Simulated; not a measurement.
# Mg2SrSb2, a composed functional: a self-consistent calculation at fixed positions

Program: an electronic-structure code (development build), plane waves with its own PAW datasets. The cell is a crystal's, with a point defect. It was generated, and needn't be a real material.

## Input

Lengths are in Å, energies in eV and positions fractional. Keys for the starting density, mixing and convergence are left out.

```yaml
crystal:
  lattice:
    - [4.829375, 0.052328, -0.062959]
    - [-2.36937, 4.197373, 0.047592]
    - [-0.104887, 0.030996, 7.863665]
  atoms:
    - { symbol: Mg, position: [0.328313, 0.625374, 0.651671] }
    - { symbol: Mg, position: [0.625465, 0.207096, 0.378999] }
    - { symbol: Sr, position: [0.304219, 0.580836, 0.280653] }
    - { symbol: Sb, position: [0.717399, 0.330746, 0.725959] }
    - { symbol: Sb, position: [0.021575, 0.087137, 0.008656] }
kpoints:
  mp_grid: { grid: [4, 4, 3], shift: [0.5, 0.0, 0.5] }
magnetization:
  spin_polarized: false
scf:
  occupations: { method: gaussian, width: 0.11 }
  lower_state_search: "off"
hamiltonian:
  pseudopotentials: { kind: paw }
  xc:
    exchange: { pbe: { weight: 1.0, kappa: 0.654, mu: 0.2606 } }
    correlation: lyp
basis:
  ecutwfc: 420
```

## Result

- Free energy: -20439.7382 eV per cell, -4087.9476 eV per atom (its zero depends on the PAW datasets)
- Energy extrapolated to zero smearing: -20439.7349 eV per cell
- Valence electrons: 60
- k-points at the start of the run: 24
- Spin: not polarised

Electrons near each atom are the smooth valence density's integral over a sphere (radii in Å: Mg 1.40, Sr 1.40, Sb 1.40). The spheres may overlap, only waves up to 11 Å⁻¹ are summed, and the values aren't ionic charges.

| Atom | Electrons |
|---|---|
| Mg 1 | 8.97 |
| Mg 2 | 9.06 |
| Sr 3 | 8.19 |
| Sb 4 | 13.14 |
| Sb 5 | 13.05 |

Long-wave Fourier components of the smooth valence density, as its integral over the cell times exp(-iG·r), in electrons:

| h k l | d, Å | Re | Im |
|---|---|---|---|
| 0 0 1 | 7.861 | -2.08 | 5.48 |
| 1 0 0 | 4.231 | -2.82 | 2.13 |
| 0 1 0 | 4.223 | -4.95 | -14.7 |
| 1 -1 0 | 4.152 | -8.59 | 7.10 |
| 0 0 2 | 3.931 | -7.25 | -1.88 |
| 1 0 -1 | 3.756 | 23.5 | -2.00 |
| 0 1 1 | 3.733 | 14.0 | -8.83 |
| 1 -1 -1 | 3.713 | 13.2 | 7.15 |
| 0 1 -1 | 3.707 | 10.5 | 4.11 |
| 1 0 1 | 3.696 | 10.9 | -1.95 |
| 1 -1 1 | 3.632 | 20.7 | -1.93 |
| 1 0 -2 | 2.908 | 19.1 | -0.26 |
| 1 -1 -2 | 2.894 | 8.21 | 5.67 |
| 0 1 2 | 2.889 | 24.1 | 4.38 |

This state isn't known to be the ground state.
